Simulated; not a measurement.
# Lu2Ge4, r2SCAN: a self-consistent calculation at fixed positions

Program: an electronic-structure code (development build), plane waves with its own PAW datasets. The cell is a known structure type with other elements put in, at an estimated volume. It was generated, and needn't be a real material.

## Input

Lengths are in Å, energies in eV and positions fractional. Keys for the starting density, mixing and convergence are left out.

```yaml
crystal:
  lattice:
    - [0.0, 3.914047, 3.914047]
    - [3.914047, 0.0, 3.914047]
    - [3.914047, 3.914047, 0.0]
  atoms:
    - { symbol: Lu, position: [0.0, 0.0, 0.0] }
    - { symbol: Lu, position: [0.25, 0.25, 0.25] }
    - { symbol: Ge, position: [0.625, 0.625, 0.625] }
    - { symbol: Ge, position: [0.125, 0.625, 0.625] }
    - { symbol: Ge, position: [0.625, 0.625, 0.125] }
    - { symbol: Ge, position: [0.625, 0.125, 0.625] }
kpoints:
  mp_grid: { grid: [4, 4, 4], shift: [0.0, 0.0, 0.0] }
magnetization:
  spin_polarized: false
scf:
  occupations: { method: fermi_dirac }
  lower_state_search: "off"
hamiltonian:
  pseudopotentials: { kind: paw }
  xc: r2scan
basis:
  ecutwfc: 500
```

## Result

- Free energy: -46699.7758 eV per cell, -7783.2960 eV per atom (its zero depends on the PAW datasets)
- Energy extrapolated to zero smearing: -46699.6964 eV per cell
- Valence electrons: 106
- k-points at the start of the run: 8
- Spin: not polarised

Electrons near each atom are the smooth valence density's integral over a sphere (radii in Å: Lu 1.40, Ge 1.40). The spheres may overlap, only waves up to 11 Å⁻¹ are summed, and the values aren't ionic charges.

| Atom | Electrons |
|---|---|
| Lu 1 | 22.84 |
| Lu 2 | 22.84 |
| Ge 3 | 12.99 |
| Ge 4 | 12.99 |
| Ge 5 | 12.99 |
| Ge 6 | 12.99 |

Long-wave Fourier components of the smooth valence density, as its integral over the cell times exp(-iG·r), in electrons:

| h k l | d, Å | Re | Im |
|---|---|---|---|
| 0 1 0 | 4.520 | 4.16 | -4.16 |
| 1 0 0 | 4.520 | 4.16 | -4.16 |
| 0 0 1 | 4.520 | 4.16 | -4.16 |
| 1 1 1 | 4.520 | 4.16 | 4.16 |
| 1 -1 0 | 2.768 | 32.5 | 0.00 |
| 0 1 -1 | 2.768 | 32.5 | 0.00 |
| 1 0 -1 | 2.768 | 32.5 | 0.00 |
| 1 2 1 | 2.768 | 32.5 | 0.00 |
| 2 1 1 | 2.768 | 32.5 | 0.00 |
| 1 1 2 | 2.768 | 32.5 | 0.00 |
| 0 2 1 | 2.360 | 26.3 | 26.3 |
| 1 -1 1 | 2.360 | 26.3 | -26.3 |
| 1 -1 -1 | 2.360 | 26.3 | 26.3 |
| 2 0 1 | 2.360 | 26.3 | 26.3 |

This state isn't known to be the ground state.
